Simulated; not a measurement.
# Pt2Yb, HSE06: a self-consistent calculation at fixed positions

Program: an electronic-structure code (development build), plane waves with its own PAW datasets. The cell is a crystal's, with a point defect. It was generated, and needn't be a real material.

## Input

Lengths are in Å, energies in eV and positions fractional. Keys for the starting density, mixing and convergence are left out.

```yaml
crystal:
  lattice:
    - [4.133974, -0.064481, -0.035813]
    - [-0.064481, 4.063011, 0.02518]
    - [-0.035813, 0.02518, 4.07734]
  atoms:
    - { symbol: Pt, position: [0.495193, 0.03825, 0.586181] }
    - { symbol: Pt, position: [0.554657, 0.582594, 0.031261] }
    - { symbol: Yb, position: [0.976257, 0.035842, 0.984958] }
kpoints:
  mp_grid: { grid: [3, 3, 3], shift: [0, 0, 0] }
magnetization:
  spin_polarized: false
scf:
  occupations: { method: methfessel_paxton, width: 0.1358 }
hamiltonian:
  pseudopotentials: { kind: paw }
  xc: hse06
basis:
  ecutwfc: 420
```

## Result

The hybrid ran on the mesh above. Its free energy and density were then corrected to a 4×5×5 mesh, by adding the change that a PBE run showed between the two meshes.

- Free energy: -38844.5074 eV per cell, -12948.1691 eV per atom (its zero depends on the PAW datasets)
- Valence electrons: 60
- k-points at the start of the run: 14
- Spin: not polarised

Electrons near each atom are the smooth valence density's integral over a sphere (radii in Å: Pt 1.40, Yb 1.40). The spheres may overlap, only waves up to 11 Å⁻¹ are summed, and the values aren't ionic charges.

| Atom | Electrons |
|---|---|
| Pt 1 | 17.05 |
| Pt 2 | 17.04 |
| Yb 3 | 22.40 |

Long-wave Fourier components of the smooth valence density, as the integral over the cell of the density times exp(-iG·r), in electrons:

| h k l | d, Å | Re | Im |
|---|---|---|---|
| 1 0 0 | 4.132 | -7.63 | 7.11 |
| 0 0 1 | 4.077 | 20.7 | 6.22 |
| 0 1 0 | 4.061 | 20.0 | -0.73 |
| 1 -1 0 | 2.943 | 15.4 | 5.00 |
| 1 0 -1 | 2.927 | 14.7 | 8.27 |
| 0 1 1 | 2.895 | 0.75 | 12.3 |
| 1 0 1 | 2.877 | 15.8 | 4.15 |
| 0 1 -1 | 2.860 | -4.48 | -4.87 |
| 1 1 0 | 2.852 | 12.5 | -6.92 |
| 1 -1 -1 | 2.410 | 27.5 | 13.2 |
| 1 -1 1 | 2.363 | 28.8 | 3.90 |
| 1 1 -1 | 2.341 | 27.9 | -4.80 |
| 1 1 1 | 2.333 | 23.8 | -12.5 |
| 2 0 0 | 2.066 | 23.5 | -0.23 |

This state isn't known to be the ground state.
